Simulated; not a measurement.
# IrZr, HSE06: a self-consistent calculation at fixed positions

Program: an electronic-structure code (development build), plane waves with its own PAW datasets. The cell is a known structure type with other elements put in, then strained and with its atoms displaced. It was generated, and needn't be a real material.

## Input

Lengths are in Å, energies in eV and positions fractional. Keys for the starting density, mixing and convergence are left out.

```yaml
crystal:
  lattice:
    - [3.226097, 0.08117, -0.082248]
    - [0.08117, 3.359635, -0.185216]
    - [-0.082248, -0.185216, 3.135696]
  atoms:
    - { symbol: Ir, position: [0.008404, 0.984518, 0.00692] }
    - { symbol: Zr, position: [0.502917, 0.490123, 0.516018] }
kpoints:
  mp_grid: { grid: [4, 4, 4], shift: [0, 0, 0] }
magnetization:
  spin_polarized: false
scf:
  occupations: { method: fermi_dirac, width: 0.1482 }
hamiltonian:
  pseudopotentials: { kind: paw }
  xc: hse06
basis:
  ecutwfc: 420
```

## Result

The hybrid ran on the mesh above. Its free energy and density were then corrected to a 6×5×6 mesh, by adding the change that a PBE run showed between the two meshes.

- Free energy: -16124.6996 eV per cell, -8062.3498 eV per atom (its zero depends on the PAW datasets)
- Valence electrons: 29
- k-points at the start of the run: 36
- Spin: not polarised

Electrons near each atom are the smooth valence density's integral over a sphere (radii in Å: Ir 1.40, Zr 1.40). The spheres may overlap, only waves up to 11 Å⁻¹ are summed, and the values aren't ionic charges.

| Atom | Electrons |
|---|---|
| Ir 1 | 16.21 |
| Zr 2 | 10.22 |

Long-wave Fourier components of the smooth valence density, as its integral over the cell times exp(-iG·r), in electrons:

| h k l | d, Å | Re | Im |
|---|---|---|---|
| 0 1 0 | 3.340 | 4.36 | 0.67 |
| 1 0 0 | 3.220 | 4.29 | -0.45 |
| 0 0 1 | 3.118 | 4.29 | 0.18 |
| 0 1 -1 | 2.418 | 12.0 | 1.79 |
| 1 1 0 | 2.372 | 11.7 | 0.52 |
| 1 0 -1 | 2.295 | 11.2 | 0.26 |
| 1 -1 0 | 2.268 | 10.8 | -1.36 |
| 1 0 1 | 2.189 | 10.3 | -1.08 |
| 0 1 1 | 2.162 | 10.1 | 0.21 |
| 1 1 -1 | 2.002 | 2.48 | 0.04 |
| 1 -1 1 | 1.872 | 2.12 | -0.45 |
| 1 -1 -1 | 1.798 | 1.97 | -0.52 |
| 1 1 1 | 1.792 | 1.98 | 0.14 |
| 0 2 0 | 1.670 | 5.71 | 0.98 |

This state isn't known to be the ground state.
